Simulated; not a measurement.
# PrSe, PBE: a self-consistent calculation at fixed positions

Program: an electronic-structure code (development build), plane waves with its own PAW datasets. The cell is a slab in vacuum. It was generated, and needn't be a real material.

## Input

Lengths are in Å, energies in eV and positions fractional. Keys for the starting density, mixing and convergence are left out.

```yaml
crystal:
  lattice:
    - [4.015688, 0.0, 0.0]
    - [0.02356, 5.778676, 0.0]
    - [0.0, 0.0, 10.169099]
  atoms:
    - { symbol: Pr, position: [0.253996, 0.274366, 0.099042] }
    - { symbol: Se, position: [0.271714, 0.758417, 0.104238] }
kpoints:
  mp_grid: { grid: [5, 3, 1], shift: [0.5, 0.0, 0.0] }
magnetization:
  spin_polarized: false
scf:
  occupations: { method: fermi_dirac }
  lower_state_search: "off"
hamiltonian:
  pseudopotentials: { kind: paw }
  xc: pbe
basis:
  ecutwfc: 420
```

## Result

- Free energy: -12403.4981 eV per cell, -6201.7491 eV per atom (its zero depends on the PAW datasets)
- Energy extrapolated to zero smearing: -12403.2097 eV per cell
- Valence electrons: 29
- k-points at the start of the run: 8
- Spin: not polarised

Electrons near each atom are the smooth valence density's integral over a sphere (radii in Å: Pr 1.40, Se 1.40). The spheres may overlap, only waves up to 11 Å⁻¹ are summed, and the values aren't ionic charges.

| Atom | Electrons |
|---|---|
| Pr 1 | 10.37 |
| Se 2 | 14.95 |

Long-wave Fourier components of the smooth valence density, as the integral over the cell of the density times exp(-iG·r), in electrons:

| h k l | d, Å | Re | Im |
|---|---|---|---|
| 0 0 1 | 10.169 | 21.9 | -16.4 |
| 0 1 0 | 5.779 | -0.74 | 5.02 |
| 0 0 2 | 5.085 | 6.62 | -22.4 |
| 0 1 1 | 5.024 | 2.71 | 4.15 |
| 0 1 -1 | 5.024 | -3.83 | 3.40 |
| 1 0 0 | 4.016 | -1.94 | -20.2 |
| 0 1 2 | 3.817 | 4.68 | 1.28 |
| 0 1 -2 | 3.817 | -5.10 | 0.32 |
| 1 0 1 | 3.735 | -13.1 | -14.4 |
| 1 0 -1 | 3.735 | 10.2 | -16.7 |
| 0 0 3 | 3.390 | -6.52 | -17.5 |
| 1 1 0 | 3.304 | 5.24 | -1.05 |
| 1 -1 0 | 3.291 | -5.35 | 1.77 |
| 1 0 2 | 3.151 | -17.0 | -3.20 |

This state isn't known to be the ground state. Spin polarisation was switched off, and a magnetic state may lie much lower.
